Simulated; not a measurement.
# NaOCNCr, ωPBEh: a self-consistent calculation at fixed positions

Program: an electronic-structure code (development build), plane waves with its own PAW datasets. The cell is a crystal's, with a point defect. It was generated, and needn't be a real material.

## Input

Lengths are in Å, energies in eV and positions fractional. Keys for the starting density, mixing and convergence are left out.

```yaml
crystal:
  lattice:
    - [1.264725, -3.64369, -0.045211]
    - [-0.012057, 1.997599, -3.299799]
    - [4.663503, 3.668923, 0.082581]
  atoms:
    - { symbol: Na, position: [0.482039, 0.490556, 0.490768] }
    - { symbol: O, position: [0.924917, 0.090939, 0.750026] }
    - { symbol: C, position: [0.99534, 0.993897, 0.982866] }
    - { symbol: "N", position: [0.088357, 0.96151, 0.216114] }
    - { symbol: Cr, position: [0.709825, 0.366641, 0.058176], spin: 3.0 }
kpoints:
  mp_grid: { grid: [3, 3, 2], shift: [0, 0, 0] }
magnetization:
  spin_polarized: true
scf:
  occupations: { method: fermi_dirac }
hamiltonian:
  pseudopotentials: { kind: paw }
  xc: wpbeh
basis:
  ecutwfc: 420
```

## Result

The hybrid ran on the mesh above. Its free energy and density were then corrected to a 5×5×3 mesh, by adding the change that a PBE run showed between the two meshes.

- Free energy: -6064.4029 eV per cell, -1212.8806 eV per atom (its zero depends on the PAW datasets)
- Valence electrons: 38
- k-points at the start of the run: 10
- Spin: collinear
- Total spin moment of the cell: about 4.5 μB

Electrons near each atom are the smooth valence density's integral over a sphere (radii in Å: Na 1.40, O 0.95, C 1.06, N 1.02, Cr 1.40). The spheres may overlap, only waves up to 11 Å⁻¹ are summed, and the values aren't ionic charges. The spin moments are the program's own, from other spheres that don't overlap.

| Atom | Electrons | Spin moment, μB |
|---|---|---|
| Na 1 | 8.23 | 0.00 |
| O 2 | 5.87 | 0.01 |
| C 3 | 5.12 | -0.09 |
| N 4 | 5.16 | -0.01 |
| Cr 5 | 13.23 | 3.41 |

Long-wave Fourier components of the smooth valence density, as its integral over the cell times exp(-iG·r), in electrons:

| h k l | d, Å | Re | Im |
|---|---|---|---|
| 0 0 1 | 5.518 | 7.65 | -3.38 |
| 0 1 0 | 3.328 | -3.78 | -9.36 |
| 1 0 0 | 3.304 | 0.37 | 9.21 |
| 1 -1 -1 | 3.250 | 0.41 | -10.4 |
| 1 0 -1 | 3.149 | 7.92 | 6.71 |
| 0 1 1 | 3.108 | 4.17 | -2.50 |
| 1 -1 0 | 3.086 | 8.31 | -6.39 |
| 0 0 2 | 2.759 | 7.88 | -6.21 |
| 0 1 -1 | 2.647 | 2.71 | -8.50 |
| 1 0 1 | 2.599 | 6.06 | 10.7 |
| 1 -1 -2 | 2.582 | 6.16 | -9.98 |
| 1 0 -2 | 2.385 | -16.0 | 4.86 |
| 1 -1 1 | 2.350 | -15.5 | -5.62 |
| 0 1 2 | 2.341 | -17.4 | -1.09 |

This state isn't known to be the ground state. A hybrid can settle in a wrong state on a partly filled d or f shell, so these values are doubtful.
